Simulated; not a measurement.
# Ni6MnO8, PBE +U: a self-consistent calculation at fixed positions

Program: an electronic-structure code (development build), plane waves with its own PAW datasets. The cell matches entry 9013975 of the Crystallography Open Database, at 1.020 times its volume per atom.

## Input

Lengths are in Å, energies in eV and positions fractional. Keys for the starting density, mixing and convergence are left out.

```yaml
crystal:
  lattice:
    - [0.0, 4.18780676, 4.18780676]
    - [4.18780676, 0.0, 4.18780676]
    - [4.18780676, 4.18780676, 0.0]
  atoms:
    - { symbol: Ni, position: [0.5, 0.0, 0.0], spin: 2.0 }
    - { symbol: Ni, position: [0.5, 0.0, 0.5], spin: 2.0 }
    - { symbol: Ni, position: [0.0, 0.5, 0.5], spin: 2.0 }
    - { symbol: Ni, position: [0.0, 0.5, 0.0], spin: 2.0 }
    - { symbol: Ni, position: [0.5, 0.5, 0.0], spin: 2.0 }
    - { symbol: Ni, position: [0.0, 0.0, 0.5], spin: 2.0 }
    - { symbol: Mn, position: [0.0, 0.0, 0.0], spin: 4.5 }
    - { symbol: O, position: [0.25, 0.25, 0.25] }
    - { symbol: O, position: [0.75, 0.75, 0.75] }
    - { symbol: O, position: [0.769, 0.231, 0.231] }
    - { symbol: O, position: [0.231, 0.769, 0.231] }
    - { symbol: O, position: [0.231, 0.769, 0.769] }
    - { symbol: O, position: [0.769, 0.231, 0.769] }
    - { symbol: O, position: [0.231, 0.231, 0.769] }
    - { symbol: O, position: [0.769, 0.769, 0.231] }
kpoints:
  mp_grid: { grid: [4, 4, 4], shift: [0.0, 0.0, 0.0] }
magnetization:
  spin_polarized: true
scf:
  occupations: { method: fermi_dirac }
hamiltonian:
  pseudopotentials: { kind: paw }
  xc: pbe
  hubbard:
    projectors: all-electron-ortho-atomic
    sites:
      - { species: Mn, l: d, u_eff: 5.67 }
      - { species: Ni, l: d, u_eff: 3.02 }
basis:
  ecutwfc: 420
```

## Result

- Free energy: -43462.3670 eV per cell, -2897.4911 eV per atom (its zero depends on the PAW datasets)
- Energy extrapolated to zero smearing: -43462.3668 eV per cell
- Valence electrons: 171
- k-points at the start of the run: 36 (the crystal's symmetry wasn't imposed)
- Spin: collinear
- Total spin moment of the cell: about 3.0 μB

Electrons near each atom are the smooth valence density's integral over a sphere (radii in Å: Ni 1.38, Mn 1.40, O 0.95). The spheres may overlap, only waves up to 11 Å⁻¹ are summed, and the values aren't ionic charges. The spin moments are the program's own, from other spheres that don't overlap.

| Atom | Electrons | Spin moment, μB |
|---|---|---|
| Ni 1 | 17.58 | 1.57 |
| Ni 2 | 17.58 | 1.57 |
| Ni 3 | 17.59 | -1.57 |
| Ni 4 | 17.59 | -1.57 |
| Ni 5 | 17.58 | 1.57 |
| Ni 6 | 17.59 | -1.57 |
| Mn 7 | 15.60 | 2.96 |
| O 8 | 5.71 | 0.00 |
| O 9 | 5.71 | 0.00 |
| O 10 | 5.69 | -0.07 |
| O 11 | 5.69 | -0.07 |
| O 12 | 5.69 | -0.07 |
| O 13 | 5.69 | -0.07 |
| O 14 | 5.69 | -0.07 |
| O 15 | 5.69 | -0.07 |

Long-wave Fourier components of the smooth valence density, as its integral over the cell times exp(-iG·r), in electrons:

| h k l | d, Å | Re | Im |
|---|---|---|---|
| 0 0 1 | 4.836 | 16.3 | 0.00 |
| 0 1 0 | 4.836 | 16.3 | 0.00 |
| 1 0 0 | 4.836 | 16.4 | 0.00 |
| 1 1 1 | 4.836 | 16.3 | 0.00 |
| 0 1 1 | 4.188 | -18.2 | 0.00 |
| 1 0 1 | 4.188 | -18.2 | 0.00 |
| 1 1 0 | 4.188 | -18.2 | 0.00 |
| 1 2 1 | 2.961 | -16.1 | 0.00 |
| 2 1 1 | 2.961 | -16.1 | 0.00 |
| 0 1 -1 | 2.961 | -16.1 | 0.00 |
| 1 0 -1 | 2.961 | -16.1 | 0.00 |
| 1 1 2 | 2.961 | -16.1 | 0.00 |
| 1 -1 0 | 2.961 | -16.1 | 0.00 |
| 0 1 2 | 2.525 | 8.20 | 0.00 |

This state isn't known to be the ground state.
